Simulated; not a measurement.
# CaSnAg2H4, a composed functional: a self-consistent calculation at fixed positions

Program: an electronic-structure code (development build), plane waves with its own PAW datasets. The cell is a known structure type with other elements put in, then strained and with its atoms displaced. It was generated, and needn't be a real material.

## Input

Lengths are in Å, energies in eV and positions fractional. Keys for the starting density, mixing and convergence are left out.

```yaml
crystal:
  lattice:
    - [-2.999096, 3.058003, 3.520326]
    - [2.973669, -3.138031, 3.570611]
    - [3.005954, 3.144538, -3.59231]
  atoms:
    - { symbol: Ca, position: [0.986033, 0.99615, 0.992466] }
    - { symbol: Sn, position: [0.505131, 0.493107, 0.004409] }
    - { symbol: Ag, position: [0.6951, 0.209699, 0.508086] }
    - { symbol: Ag, position: [0.324408, 0.813139, 0.511853] }
    - { symbol: H, position: [0.513834, 0.521499, 0.400029] }
    - { symbol: H, position: [0.145225, 0.126025, 0.5982] }
    - { symbol: H, position: [0.476094, 0.865453, 0.005168] }
    - { symbol: H, position: [0.858894, 0.457369, 0.972443] }
kpoints:
  mp_grid: { grid: [4, 4, 4], shift: [0.0, 0.0, 0.0] }
magnetization:
  spin_polarized: false
scf:
  occupations: { method: fermi_dirac }
  lower_state_search: "off"
hamiltonian:
  pseudopotentials: { kind: paw }
  xc: { exchange: { rpbe: 0.86, slater: 0.14 }, correlation: pbe }
basis:
  ecutwfc: 420
```

## Result

- Free energy: -23018.2753 eV per cell, -2877.2844 eV per atom (its zero depends on the PAW datasets)
- Energy extrapolated to zero smearing: -23018.2418 eV per cell
- Valence electrons: 66
- k-points at the start of the run: 36
- Spin: not polarised

Electrons near each atom are the smooth valence density's integral over a sphere (radii in Å: Ca 1.40, Sn 1.40, Ag 1.40, H 0.66). The spheres may overlap, only waves up to 11 Å⁻¹ are summed, and the values aren't ionic charges.

| Atom | Electrons |
|---|---|
| Ca 1 | 8.29 |
| Sn 2 | 12.14 |
| Ag 3 | 17.98 |
| Ag 4 | 17.98 |
| H 5 | 0.57 |
| H 6 | 0.57 |
| H 7 | 0.56 |
| H 8 | 0.58 |

Long-wave Fourier components of the smooth valence density, as its integral over the cell times exp(-iG·r), in electrons:

| h k l | d, Å | Re | Im |
|---|---|---|---|
| 0 1 -1 | 4.721 | -13.8 | -0.72 |
| 1 0 0 | 4.616 | -16.6 | 1.70 |
| 1 0 -1 | 4.587 | 8.35 | 0.45 |
| 0 1 0 | 4.555 | 6.14 | -1.07 |
| 0 0 1 | 4.309 | -13.1 | 2.09 |
| 1 -1 0 | 4.300 | -13.0 | -0.64 |
| 1 1 -1 | 3.545 | -7.24 | 2.23 |
| 1 -1 1 | 3.101 | 37.5 | -1.59 |
| 1 -1 -1 | 2.990 | 36.4 | 1.74 |
| 1 1 -2 | 2.766 | 30.6 | -1.45 |
| 0 2 -1 | 2.750 | 31.2 | 1.17 |
| 2 0 -1 | 2.721 | 28.6 | 1.25 |
| 1 1 0 | 2.710 | 29.5 | -3.47 |
| 0 1 -2 | 2.589 | 4.65 | 0.64 |

This state isn't known to be the ground state.
